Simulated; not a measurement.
# ErF2, PBE: a self-consistent calculation at fixed positions

Program: an electronic-structure code (development build), plane waves with its own PAW datasets. The system is an isolated atom, molecule or cluster in a periodic box.

## Input

Lengths are in Å, energies in eV and positions fractional. Keys for the starting density, mixing and convergence are left out.

```yaml
crystal:
  lattice:
    - [10.4358, 0.0, 0.0]
    - [0.0, 12.67959, 0.0]
    - [0.0, 0.0, 10.705082]
  atoms:
    - { symbol: Er, position: [0.430651479, 0.500379712, 0.419818604] }
    - { symbol: F, position: [0.569348521, 0.354443054, 0.499718784] }
    - { symbol: F, position: [0.438200517, 0.645556946, 0.580181396] }
kpoints:
  mp_grid: { grid: [1, 1, 1], shift: [0.0, 0.0, 0.0] }
magnetization:
  spin_polarized: false
scf:
  occupations: { method: fermi_dirac, width: 0.0597 }
  lower_state_search: "off"
hamiltonian:
  pseudopotentials: { kind: paw }
  xc: pbe
basis:
  ecutwfc: 420
```

## Result

- Free energy: -13702.6407 eV per cell, -4567.5469 eV per atom (its zero depends on the PAW datasets)
- Energy extrapolated to zero smearing: -13702.4695 eV per cell
- Valence electrons: 36
- k-points at the start of the run: 1
- Spin: not polarised

Electrons near each atom are the smooth valence density's integral over a sphere (radii in Å: Er 1.40, F 0.96). The spheres may overlap, only waves up to 11 Å⁻¹ are summed, and the values aren't ionic charges.

| Atom | Electrons |
|---|---|
| Er 1 | 19.85 |
| F 2 | 6.59 |
| F 3 | 6.59 |

Long-wave Fourier components of the smooth valence density, as its integral over the cell times exp(-iG·r), in electrons:

| h k l | d, Å | Re | Im |
|---|---|---|---|
| 0 1 0 | 12.680 | -29.4 | 0.05 |
| 0 0 1 | 10.705 | -31.6 | -6.11 |
| 1 0 0 | 10.436 | -31.8 | -8.14 |
| 0 1 1 | 8.180 | 22.8 | 7.97 |
| 0 1 -1 | 8.180 | 28.4 | -6.67 |
| 1 1 0 | 8.058 | 30.6 | 7.95 |
| 1 -1 0 | 8.058 | 21.3 | 8.20 |
| 1 0 1 | 7.473 | 25.3 | 11.9 |
| 1 0 -1 | 7.473 | 30.5 | 1.24 |
| 1 1 1 | 6.438 | -21.3 | -12.6 |
| 1 1 -1 | 6.438 | -32.5 | -1.74 |
| 1 -1 1 | 6.438 | -17.7 | -13.5 |
| 1 -1 -1 | 6.438 | -18.9 | 1.25 |
| 0 2 0 | 6.340 | 15.4 | -0.09 |

This state isn't known to be the ground state.
